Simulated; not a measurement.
# Rh8Eu6, r2SCAN: a self-consistent calculation at fixed positions

Program: an electronic-structure code (development build), plane waves with its own PAW datasets. The cell is a known structure type with other elements put in, at an estimated volume. It was generated, and needn't be a real material.

## Input

Lengths are in Å, energies in eV and positions fractional. Keys for the starting density, mixing and convergence are left out.

```yaml
crystal:
  lattice:
    - [6.71450539, 3.87662391, 1.99731259]
    - [-6.71450539, 3.87662391, 1.99731259]
    - [0.0, -7.75323871, 1.99731259]
  atoms:
    - { symbol: Rh, position: [0.43849, 0.76584, 0.92842] }
    - { symbol: Rh, position: [0.92842, 0.43849, 0.76584] }
    - { symbol: Rh, position: [0.76584, 0.92842, 0.43849] }
    - { symbol: Rh, position: [0.56151, 0.23416, 0.07158] }
    - { symbol: Rh, position: [0.07158, 0.56151, 0.23416] }
    - { symbol: Rh, position: [0.23416, 0.07158, 0.56151] }
    - { symbol: Rh, position: [0.0, 0.0, 0.0] }
    - { symbol: Rh, position: [0.5, 0.5, 0.5] }
    - { symbol: Eu, position: [0.26988, 0.39689, 0.01303] }
    - { symbol: Eu, position: [0.01303, 0.26988, 0.39689] }
    - { symbol: Eu, position: [0.39689, 0.01303, 0.26988] }
    - { symbol: Eu, position: [0.73012, 0.60311, 0.98697] }
    - { symbol: Eu, position: [0.98697, 0.73012, 0.60311] }
    - { symbol: Eu, position: [0.60311, 0.98697, 0.73012] }
kpoints:
  mp_grid: { grid: [4, 4, 4], shift: [0.0, 0.0, 0.0] }
magnetization:
  spin_polarized: false
scf:
  occupations: { method: cold, width: 0.1913 }
hamiltonian:
  pseudopotentials: { kind: paw }
  xc: r2scan
basis:
  ecutwfc: 500
```

## Result

- Free energy: -103965.0094 eV per cell, -7426.0721 eV per atom (its zero depends on the PAW datasets)
- Energy extrapolated to zero smearing: -103965.0352 eV per cell
- Valence electrons: 238
- k-points at the start of the run: 14
- Spin: not polarised

Electrons near each atom are the smooth valence density's integral over a sphere (radii in Å: Rh 1.40, Eu 1.40). The spheres may overlap, only waves up to 11 Å⁻¹ are summed, and the values aren't ionic charges.

| Atom | Electrons |
|---|---|
| Rh 1 | 16.14 |
| Rh 2 | 16.14 |
| Rh 3 | 16.14 |
| Rh 4 | 16.14 |
| Rh 5 | 16.14 |
| Rh 6 | 16.14 |
| Rh 7 | 16.20 |
| Rh 8 | 16.06 |
| Eu 9 | 14.71 |
| Eu 10 | 14.71 |
| Eu 11 | 14.71 |
| Eu 12 | 14.71 |
| Eu 13 | 14.71 |
| Eu 14 | 14.71 |

Long-wave Fourier components of the smooth valence density, as its integral over the cell times exp(-iG·r), in electrons:

| h k l | d, Å | Re | Im |
|---|---|---|---|
| 0 1 -1 | 6.715 | -0.88 | 0.00 |
| 1 0 -1 | 6.715 | -0.88 | 0.00 |
| 1 -1 0 | 6.715 | -0.88 | 0.00 |
| 0 1 0 | 5.327 | 4.19 | 0.00 |
| 1 0 0 | 5.327 | 4.19 | 0.00 |
| 0 0 1 | 5.327 | 4.19 | 0.00 |
| 1 1 -1 | 4.173 | -6.77 | 0.00 |
| 1 -1 1 | 4.173 | -6.77 | 0.00 |
| 1 -1 -1 | 4.173 | -6.77 | 0.00 |
| 1 1 -2 | 3.877 | 12.6 | 0.00 |
| 1 -2 1 | 3.877 | 12.6 | 0.00 |
| 2 -1 -1 | 3.877 | 12.6 | 0.00 |
| 0 2 -1 | 3.544 | -3.26 | 0.00 |
| 1 -2 0 | 3.544 | 5.64 | 0.00 |

This state isn't known to be the ground state.
